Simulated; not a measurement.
# AgNLi3, PBE: a self-consistent calculation at fixed positions

Program: an electronic-structure code (development build), plane waves with its own PAW datasets. The cell is a known structure type with other elements put in, at an estimated volume. It was generated, and needn't be a real material.

## Input

Lengths are in Å, energies in eV and positions fractional. Keys for the starting density, mixing and convergence are left out.

```yaml
crystal:
  lattice:
    - [3.995283, 0.0, 0.0]
    - [0.0, 3.995283, 0.0]
    - [0.0, 0.0, 3.995283]
  atoms:
    - { symbol: Ag, position: [0.0, 0.0, 0.0] }
    - { symbol: "N", position: [0.5, 0.5, 0.5] }
    - { symbol: Li, position: [0.0, 0.5, 0.5] }
    - { symbol: Li, position: [0.5, 0.0, 0.5] }
    - { symbol: Li, position: [0.5, 0.5, 0.0] }
kpoints:
  mp_grid: { grid: [5, 5, 5], shift: [0.5, 0.5, 0.5] }
magnetization:
  spin_polarized: false
scf:
  occupations: { method: gaussian, width: 0.0201 }
  lower_state_search: "off"
hamiltonian:
  pseudopotentials: { kind: paw }
  xc: pbe
basis:
  ecutwfc: 420
```

## Result

- Free energy: -8589.2662 eV per cell, -1717.8532 eV per atom (its zero depends on the PAW datasets)
- Energy extrapolated to zero smearing: -8589.2654 eV per cell
- Valence electrons: 33
- k-points at the start of the run: 10
- Spin: not polarised

Electrons near each atom are the smooth valence density's integral over a sphere (radii in Å: Ag 1.40, N 1.02, Li 1.40). The spheres may overlap, only waves up to 11 Å⁻¹ are summed, and the values aren't ionic charges.

| Atom | Electrons |
|---|---|
| Ag 1 | 17.98 |
| N 2 | 4.63 |
| Li 3 | 3.26 |
| Li 4 | 3.26 |
| Li 5 | 3.26 |

Long-wave Fourier components of the smooth valence density, as its integral over the cell times exp(-iG·r), in electrons:

| h k l | d, Å | Re | Im |
|---|---|---|---|
| 0 0 1 | 3.995 | 8.49 | 0.00 |
| 0 1 0 | 3.995 | 8.49 | 0.00 |
| 1 0 0 | 3.995 | 8.49 | 0.00 |
| 0 1 1 | 2.825 | 13.6 | 0.00 |
| 0 1 -1 | 2.825 | 13.6 | 0.00 |
| 1 0 1 | 2.825 | 13.6 | 0.00 |
| 1 0 -1 | 2.825 | 13.6 | 0.00 |
| 1 1 0 | 2.825 | 13.6 | 0.00 |
| 1 -1 0 | 2.825 | 13.6 | 0.00 |
| 1 1 1 | 2.307 | 12.3 | 0.00 |
| 1 1 -1 | 2.307 | 12.3 | 0.00 |
| 1 -1 1 | 2.307 | 12.3 | 0.00 |
| 1 -1 -1 | 2.307 | 12.3 | 0.00 |
| 0 0 2 | 1.998 | 14.8 | 0.00 |

This state isn't known to be the ground state.
